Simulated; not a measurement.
# Lu, PBEsol: a self-consistent calculation at fixed positions

Program: an electronic-structure code (development build), plane waves with its own PAW datasets. The system is an isolated atom, molecule or cluster in a periodic box.

## Input

Lengths are in Å, energies in eV and positions fractional. Keys for the starting density, mixing and convergence are left out.

```yaml
crystal:
  lattice:
    - [8.759904, 0.0, 0.0]
    - [0.0, 8.845754, 0.0]
    - [0.0, 0.0, 8.851642]
  atoms:
    - { symbol: Lu, position: [0.5, 0.5, 0.5], spin: 1.0 }
kpoints:
  mp_grid: { grid: [1, 1, 1], shift: [0.0, 0.0, 0.0] }
magnetization:
  spin_polarized: true
scf:
  occupations: { method: fermi_dirac }
hamiltonian:
  pseudopotentials: { kind: paw }
  xc: pbesol
basis:
  ecutwfc: 420
```

## Result

- Free energy: -14607.0200 eV per cell, -14607.0200 eV per atom (its zero depends on the PAW datasets)
- Energy extrapolated to zero smearing: -14606.9265 eV per cell
- Valence electrons: 25
- k-points at the start of the run: 1
- Spin: collinear
- Total spin moment of the cell: about 1.0 μB

Electrons near each atom are the smooth valence density's integral over a sphere (radii in Å: Lu 1.40). The spheres may overlap, only waves up to 11 Å⁻¹ are summed, and the values aren't ionic charges. The spin moments are the program's own, from other spheres that don't overlap.

| Atom | Electrons | Spin moment, μB |
|---|---|---|
| Lu 1 | 22.71 | 0.97 |

Long-wave Fourier components of the smooth valence density, as its integral over the cell times exp(-iG·r), in electrons:

| h k l | d, Å | Re | Im |
|---|---|---|---|
| 0 0 1 | 8.852 | -23.5 | 0.00 |
| 0 1 0 | 8.846 | -23.5 | 0.00 |
| 1 0 0 | 8.760 | -23.5 | 0.00 |
| 0 1 1 | 6.257 | 22.3 | 0.00 |
| 0 1 -1 | 6.257 | 22.3 | 0.00 |
| 1 0 1 | 6.226 | 22.3 | 0.00 |
| 1 0 -1 | 6.226 | 22.3 | 0.00 |
| 1 1 0 | 6.224 | 22.3 | 0.00 |
| 1 -1 0 | 6.224 | 22.3 | 0.00 |
| 1 1 1 | 5.091 | -21.2 | 0.00 |
| 1 1 -1 | 5.091 | -21.2 | 0.00 |
| 1 -1 1 | 5.091 | -21.2 | 0.00 |
| 1 -1 -1 | 5.091 | -21.2 | 0.00 |
| 0 0 2 | 4.426 | 20.4 | 0.00 |

This state isn't known to be the ground state.
